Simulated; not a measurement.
# IW, PBE: a self-consistent calculation at fixed positions

Program: an electronic-structure code (development build), plane waves with its own PAW datasets. The cell is a known structure type with other elements put in, at an estimated volume. It was generated, and needn't be a real material.

## Input

Lengths are in Å, energies in eV and positions fractional. Keys for the starting density, mixing and convergence are left out.

```yaml
crystal:
  lattice:
    - [0.0, 2.92126, 2.92126]
    - [2.92126, 0.0, 2.92126]
    - [2.92126, 2.92126, 0.0]
  atoms:
    - { symbol: I, position: [0.0, 0.0, 0.0] }
    - { symbol: W, position: [0.5, 0.5, 0.5] }
kpoints:
  mp_grid: { grid: [5, 5, 5], shift: [0.0, 0.0, 0.0] }
magnetization:
  spin_polarized: false
scf:
  occupations: { method: cold, width: 0.1672 }
  lower_state_search: "off"
hamiltonian:
  pseudopotentials: { kind: paw }
  xc: pbe
basis:
  ecutwfc: 420
```

## Result

- Free energy: -17892.8637 eV per cell, -8946.4319 eV per atom (its zero depends on the PAW datasets)
- Energy extrapolated to zero smearing: -17892.8559 eV per cell
- Valence electrons: 31
- k-points at the start of the run: 10
- Spin: not polarised

Electrons near each atom are the smooth valence density's integral over a sphere (radii in Å: I 1.40, W 1.40). The spheres may overlap, only waves up to 11 Å⁻¹ are summed, and the values aren't ionic charges.

| Atom | Electrons |
|---|---|
| I 1 | 15.12 |
| W 2 | 12.16 |

Long-wave Fourier components of the smooth valence density, as its integral over the cell times exp(-iG·r), in electrons:

| h k l | d, Å | Re | Im |
|---|---|---|---|
| 1 1 1 | 3.373 | 2.74 | 0.00 |
| 0 1 0 | 3.373 | 2.74 | 0.00 |
| 1 0 0 | 3.373 | 2.74 | 0.00 |
| 0 0 1 | 3.373 | 2.74 | 0.00 |
| 0 1 1 | 2.921 | 16.8 | 0.00 |
| 1 0 1 | 2.921 | 16.8 | 0.00 |
| 1 1 0 | 2.921 | 16.8 | 0.00 |
| 1 2 1 | 2.066 | 11.0 | 0.00 |
| 2 1 1 | 2.066 | 11.0 | 0.00 |
| 0 1 -1 | 2.066 | 11.0 | 0.00 |
| 1 0 -1 | 2.066 | 11.0 | 0.00 |
| 1 1 2 | 2.066 | 11.0 | 0.00 |
| 1 -1 0 | 2.066 | 11.0 | 0.00 |
| 2 2 1 | 1.762 | 2.46 | 0.00 |

This state isn't known to be the ground state.
